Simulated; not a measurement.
# Mn8Pd8Sb8, PBE: a self-consistent calculation at fixed positions

Program: an electronic-structure code (development build), plane waves with its own PAW datasets. The cell is a crystal's, with a point defect. It was generated, and needn't be a real material.

## Input

Lengths are in Å, energies in eV and positions fractional. Keys for the starting density, mixing and convergence are left out.

```yaml
crystal:
  lattice:
    - [-3.110361, 6.226154, 3.108798]
    - [6.221008, -0.0033, 6.224481]
    - [6.212892, 6.219831, 0.004816]
  atoms:
    - { symbol: Mn, position: [0.062213, 0.192607, 0.139764] }
    - { symbol: Pd, position: [0.123273, 0.179548, 0.635853] }
    - { symbol: Pd, position: [0.127662, 0.674162, 0.143356] }
    - { symbol: Pd, position: [0.142388, 0.702449, 0.597117] }
    - { symbol: Pd, position: [0.666156, 0.936149, 0.097876] }
    - { symbol: Pd, position: [0.587172, 0.928268, 0.626711] }
    - { symbol: Pd, position: [0.653448, 0.396099, 0.146567] }
    - { symbol: Pd, position: [0.616214, 0.416849, 0.648674] }
    - { symbol: Sb, position: [0.035331, 0.958551, 0.008043] }
    - { symbol: Sb, position: [0.999113, 0.990815, 0.489929] }
    - { symbol: Sb, position: [0.017765, 0.479892, 0.98968] }
    - { symbol: Sb, position: [0.962404, 0.517754, 0.528146] }
    - { symbol: Sb, position: [0.53443, 0.763551, 0.972613] }
    - { symbol: Sb, position: [0.516772, 0.727249, 0.476116] }
    - { symbol: Sb, position: [0.521928, 0.266148, 0.983178] }
    - { symbol: Sb, position: [0.482643, 0.264767, 0.494421] }
    - { symbol: Mn, position: [0.289033, 0.373853, 0.235705] }
    - { symbol: Mn, position: [0.258674, 0.368553, 0.742259] }
    - { symbol: Mn, position: [0.221262, 0.864661, 0.278282] }
    - { symbol: Mn, position: [0.252775, 0.869974, 0.781968] }
    - { symbol: Mn, position: [0.736314, 0.094898, 0.265987] }
    - { symbol: Pd, position: [0.771243, 0.11168, 0.744465] }
    - { symbol: Mn, position: [0.73838, 0.639442, 0.244924] }
    - { symbol: Mn, position: [0.754815, 0.594552, 0.779489] }
kpoints:
  mp_grid: { grid: [3, 3, 3], shift: [0.0, 0.5, 0.5] }
magnetization:
  spin_polarized: false
scf:
  occupations: { method: fermi_dirac }
  lower_state_search: "off"
hamiltonian:
  pseudopotentials: { kind: paw }
  xc: pbe
basis:
  ecutwfc: 420
```

## Result

- Free energy: -138836.7242 eV per cell, -5784.8635 eV per atom (its zero depends on the PAW datasets)
- Energy extrapolated to zero smearing: -138835.8035 eV per cell
- Valence electrons: 384
- k-points at the start of the run: 14
- Spin: not polarised

Electrons near each atom are the smooth valence density's integral over a sphere (radii in Å: Mn 1.40, Pd 1.40, Sb 1.40). The spheres may overlap, only waves up to 11 Å⁻¹ are summed, and the values aren't ionic charges.

| Atom | Electrons |
|---|---|
| Mn 1 | 14.72 |
| Pd 2 | 17.43 |
| Pd 3 | 17.49 |
| Pd 4 | 17.60 |
| Pd 5 | 17.54 |
| Pd 6 | 17.45 |
| Pd 7 | 17.56 |
| Pd 8 | 17.70 |
| Sb 9 | 13.29 |
| Sb 10 | 13.13 |
| Sb 11 | 13.26 |
| Sb 12 | 13.20 |
| Sb 13 | 13.13 |
| Sb 14 | 13.15 |
| Sb 15 | 13.20 |
| Sb 16 | 13.19 |
| Mn 17 | 14.08 |
| Mn 18 | 14.19 |
| Mn 19 | 14.33 |
| Mn 20 | 14.32 |
| Mn 21 | 14.37 |
| Pd 22 | 17.30 |
| Mn 23 | 14.31 |
| Mn 24 | 14.27 |

Long-wave Fourier components of the smooth valence density, as its integral over the cell times exp(-iG·r), in electrons:

| h k l | d, Å | Re | Im |
|---|---|---|---|
| 0 1 0 | 7.505 | 1.79 | 2.25 |
| 0 1 1 | 7.499 | 6.86 | -0.34 |
| 1 0 0 | 7.183 | 0.77 | 12.4 |
| 0 0 1 | 7.176 | -1.12 | 6.07 |
| 1 0 1 | 6.224 | 7.35 | 5.23 |
| 1 -1 0 | 5.713 | -1.01 | -4.48 |
| 1 1 1 | 5.710 | 9.82 | -5.06 |
| 1 1 0 | 4.788 | 14.9 | 8.68 |
| 1 -1 -1 | 4.786 | -3.74 | 9.56 |
| 0 2 1 | 4.400 | 1.54 | 26.5 |
| 1 0 -1 | 4.394 | -0.09 | 16.6 |
| 1 -1 1 | 4.208 | -2.86 | 1.72 |
| 1 1 2 | 4.205 | 1.78 | 4.38 |
| 0 1 -1 | 4.205 | -8.21 | -1.23 |

This state isn't known to be the ground state.
